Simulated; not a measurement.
# Sr2Mn2P2F2, r2SCAN +U: a self-consistent calculation at fixed positions

Program: an electronic-structure code (development build), plane waves with its own PAW datasets. The cell is a known structure type with other elements put in, at an estimated volume. It was generated, and needn't be a real material.

## Input

Lengths are in Å, energies in eV and positions fractional. Keys for the starting density, mixing and convergence are left out.

```yaml
crystal:
  lattice:
    - [4.05318276, 0.0, 0.0]
    - [0.0, 4.05318276, 0.0]
    - [0.0, 0.0, 9.21726673]
  atoms:
    - { symbol: Sr, position: [0.25, 0.25, 0.33343] }
    - { symbol: Sr, position: [0.75, 0.75, 0.66657] }
    - { symbol: Mn, position: [0.25, 0.75, 0.0] }
    - { symbol: Mn, position: [0.75, 0.25, 0.0] }
    - { symbol: P, position: [0.75, 0.75, 0.1444] }
    - { symbol: P, position: [0.25, 0.25, 0.8556] }
    - { symbol: F, position: [0.25, 0.75, 0.5] }
    - { symbol: F, position: [0.75, 0.25, 0.5] }
kpoints:
  mp_grid: { grid: [5, 5, 2], shift: [0.0, 0.0, 0.0] }
magnetization:
  spin_polarized: true
scf:
  occupations: { method: gaussian, width: 0.012 }
hamiltonian:
  pseudopotentials: { kind: paw }
  xc: r2scan
  hubbard: { projectors: atomic, sites: [{ species: Mn, l: d, u_eff: 6.24 }] }
total_charge: 2
basis:
  ecutwfc: 500
```

## Result

- Free energy: -18079.6904 eV per cell, -2259.9613 eV per atom (its zero depends on the PAW datasets)
- Energy extrapolated to zero smearing: -18079.6902 eV per cell
- Valence electrons: 72
- k-points at the start of the run: 12
- Spin: collinear
- Total spin moment of the cell: about 8.0 μB

Electrons near each atom are the smooth valence density's integral over a sphere (radii in Å: Sr 1.40, Mn 1.40, P 1.39, F 0.96). The spheres may overlap, only waves up to 11 Å⁻¹ are summed, and the values aren't ionic charges. The spin moments are the program's own, from other spheres that don't overlap.

| Atom | Electrons | Spin moment, μB |
|---|---|---|
| Sr 1 | 7.91 | 0.00 |
| Sr 2 | 7.91 | 0.00 |
| Mn 3 | 14.18 | 4.25 |
| Mn 4 | 14.18 | 4.25 |
| P 5 | 4.54 | -0.41 |
| P 6 | 4.54 | -0.41 |
| F 7 | 6.70 | -0.01 |
| F 8 | 6.70 | -0.01 |

Long-wave Fourier components of the smooth valence density, as its integral over the cell times exp(-iG·r), in electrons:

| h k l | d, Å | Re | Im |
|---|---|---|---|
| 0 0 1 | 9.217 | 11.1 | 0.00 |
| 0 0 2 | 4.609 | 29.7 | 0.00 |
| 0 1 1 | 3.710 | -5.92 | 0.00 |
| 0 1 -1 | 3.710 | 5.92 | 0.00 |
| 1 0 1 | 3.710 | -5.92 | 0.00 |
| 1 0 -1 | 3.710 | 5.92 | 0.00 |
| 0 0 3 | 3.072 | 15.7 | 0.00 |
| 0 1 2 | 3.044 | 11.8 | 0.00 |
| 0 1 -2 | 3.044 | -11.8 | 0.00 |
| 1 0 2 | 3.044 | 11.8 | 0.00 |
| 1 0 -2 | 3.044 | -11.8 | 0.00 |
| 1 1 0 | 2.866 | 18.8 | 0.00 |
| 1 -1 0 | 2.866 | -18.8 | 0.00 |
| 1 1 1 | 2.737 | 11.2 | 0.00 |

This state isn't known to be the ground state.
